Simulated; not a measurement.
# Hf2Ir4, PBEsol: a self-consistent calculation at fixed positions

Program: an electronic-structure code (development build), plane waves with its own PAW datasets. The cell is disordered. It was generated, and needn't be a real material.

## Input

Lengths are in Å, energies in eV and positions fractional. Keys for the starting density, mixing and convergence are left out.

```yaml
crystal:
  lattice:
    - [4.27658, -0.06137, -0.378375]
    - [-0.114346, 5.534184, 0.757311]
    - [-0.065033, -0.485775, 4.866265]
  atoms:
    - { symbol: Hf, position: [0.791606, 0.207157, 0.045896] }
    - { symbol: Hf, position: [0.25032, 0.990505, 0.705789] }
    - { symbol: Ir, position: [0.26146, 0.495292, 0.866403] }
    - { symbol: Ir, position: [0.142946, 0.609801, 0.355563] }
    - { symbol: Ir, position: [0.776202, 0.729614, 0.93765] }
    - { symbol: Ir, position: [0.640304, 0.38979, 0.520789] }
kpoints:
  mp_grid: { grid: [4, 3, 4], shift: [0.0, 0.5, 0.0] }
magnetization:
  spin_polarized: false
scf:
  occupations: { method: gaussian, width: 0.0355 }
  lower_state_search: "off"
hamiltonian:
  pseudopotentials: { kind: paw }
  xc: pbesol
basis:
  ecutwfc: 420
```

## Result

- Free energy: -78391.6557 eV per cell, -13065.2760 eV per atom (its zero depends on the PAW datasets)
- Energy extrapolated to zero smearing: -78391.6543 eV per cell
- Valence electrons: 120
- k-points at the start of the run: 26
- Spin: not polarised

Electrons near each atom are the smooth valence density's integral over a sphere (radii in Å: Hf 1.40, Ir 1.40). The spheres may overlap, only waves up to 11 Å⁻¹ are summed, and the values aren't ionic charges.

| Atom | Electrons |
|---|---|
| Hf 1 | 24.11 |
| Hf 2 | 23.96 |
| Ir 3 | 16.35 |
| Ir 4 | 16.11 |
| Ir 5 | 16.19 |
| Ir 6 | 16.10 |

Long-wave Fourier components of the smooth valence density, as its integral over the cell times exp(-iG·r), in electrons:

| h k l | d, Å | Re | Im |
|---|---|---|---|
| 0 1 0 | 5.578 | -9.73 | -6.68 |
| 0 0 1 | 4.864 | 14.8 | 21.2 |
| 1 0 0 | 4.269 | 6.30 | -0.86 |
| 0 1 1 | 3.726 | 1.30 | 9.06 |
| 0 1 -1 | 3.609 | 8.63 | -18.8 |
| 1 -1 0 | 3.463 | -16.6 | -10.3 |
| 1 0 -1 | 3.377 | -10.6 | 29.5 |
| 1 1 0 | 3.321 | 20.0 | 2.00 |
| 1 0 1 | 3.063 | 26.1 | 13.7 |
| 1 -1 -1 | 2.964 | -14.2 | 10.4 |
| 1 1 -1 | 2.819 | -18.2 | 13.0 |
| 0 2 0 | 2.789 | 5.68 | -7.97 |
| 1 -1 1 | 2.697 | 15.5 | 37.1 |
| 1 1 1 | 2.673 | 14.4 | 1.16 |

This state isn't known to be the ground state.
